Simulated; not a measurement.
# IrCl3Cs, PBE: a self-consistent calculation at fixed positions

Program: an electronic-structure code (development build), plane waves with its own PAW datasets. The cell is a known structure type with other elements put in, then strained and with its atoms displaced. It was generated, and needn't be a real material.

## Input

Lengths are in Å, energies in eV and positions fractional. Keys for the starting density, mixing and convergence are left out.

```yaml
crystal:
  lattice:
    - [5.456059, -0.017649, -0.082109]
    - [-0.017649, 5.329272, 0.086789]
    - [-0.082109, 0.086789, 5.243441]
  atoms:
    - { symbol: Ir, position: [0.460655, 0.524782, 0.453403] }
    - { symbol: Cl, position: [0.081195, 0.436716, 0.523401] }
    - { symbol: Cl, position: [0.453845, 0.952841, 0.481849] }
    - { symbol: Cl, position: [0.506686, 0.548459, 0.015936] }
    - { symbol: Cs, position: [0.986458, 0.961519, 0.979329] }
kpoints:
  mp_grid: { grid: [4, 4, 4], shift: [0.0, 0.5, 0.0] }
magnetization:
  spin_polarized: false
scf:
  occupations: { method: fermi_dirac }
  lower_state_search: "off"
hamiltonian:
  pseudopotentials: { kind: paw }
  xc: pbe
basis:
  ecutwfc: 420
```

## Result

- Free energy: -20847.2807 eV per cell, -4169.4561 eV per atom (its zero depends on the PAW datasets)
- Energy extrapolated to zero smearing: -20847.2352 eV per cell
- Valence electrons: 47
- k-points at the start of the run: 32
- Spin: not polarised

Electrons near each atom are the smooth valence density's integral over a sphere (radii in Å: Ir 1.40, Cl 1.28, Cs 1.40). The spheres may overlap, only waves up to 11 Å⁻¹ are summed, and the values aren't ionic charges.

| Atom | Electrons |
|---|---|
| Ir 1 | 15.96 |
| Cl 2 | 6.36 |
| Cl 3 | 6.26 |
| Cl 4 | 6.25 |
| Cs 5 | 6.68 |

Long-wave Fourier components of the smooth valence density, as its integral over the cell times exp(-iG·r), in electrons:

| h k l | d, Å | Re | Im |
|---|---|---|---|
| 1 0 0 | 5.454 | -13.8 | -7.17 |
| 0 1 0 | 5.327 | -13.2 | 4.79 |
| 0 0 1 | 5.239 | -13.0 | -3.62 |
| 1 0 -1 | 3.837 | 12.1 | 1.47 |
| 1 -1 0 | 3.822 | 12.3 | 8.88 |
| 1 1 0 | 3.800 | 12.0 | -1.06 |
| 0 1 1 | 3.798 | 11.9 | 4.33 |
| 1 0 1 | 3.722 | 10.3 | 12.1 |
| 0 1 -1 | 3.676 | 9.74 | -2.21 |
| 1 -1 -1 | 3.156 | 2.75 | -3.86 |
| 1 1 1 | 3.079 | 2.92 | -2.65 |
| 1 1 -1 | 3.073 | 3.39 | 3.56 |
| 1 -1 1 | 3.024 | 4.21 | -8.62 |
| 2 0 0 | 2.727 | 17.3 | 3.46 |

This state isn't known to be the ground state.
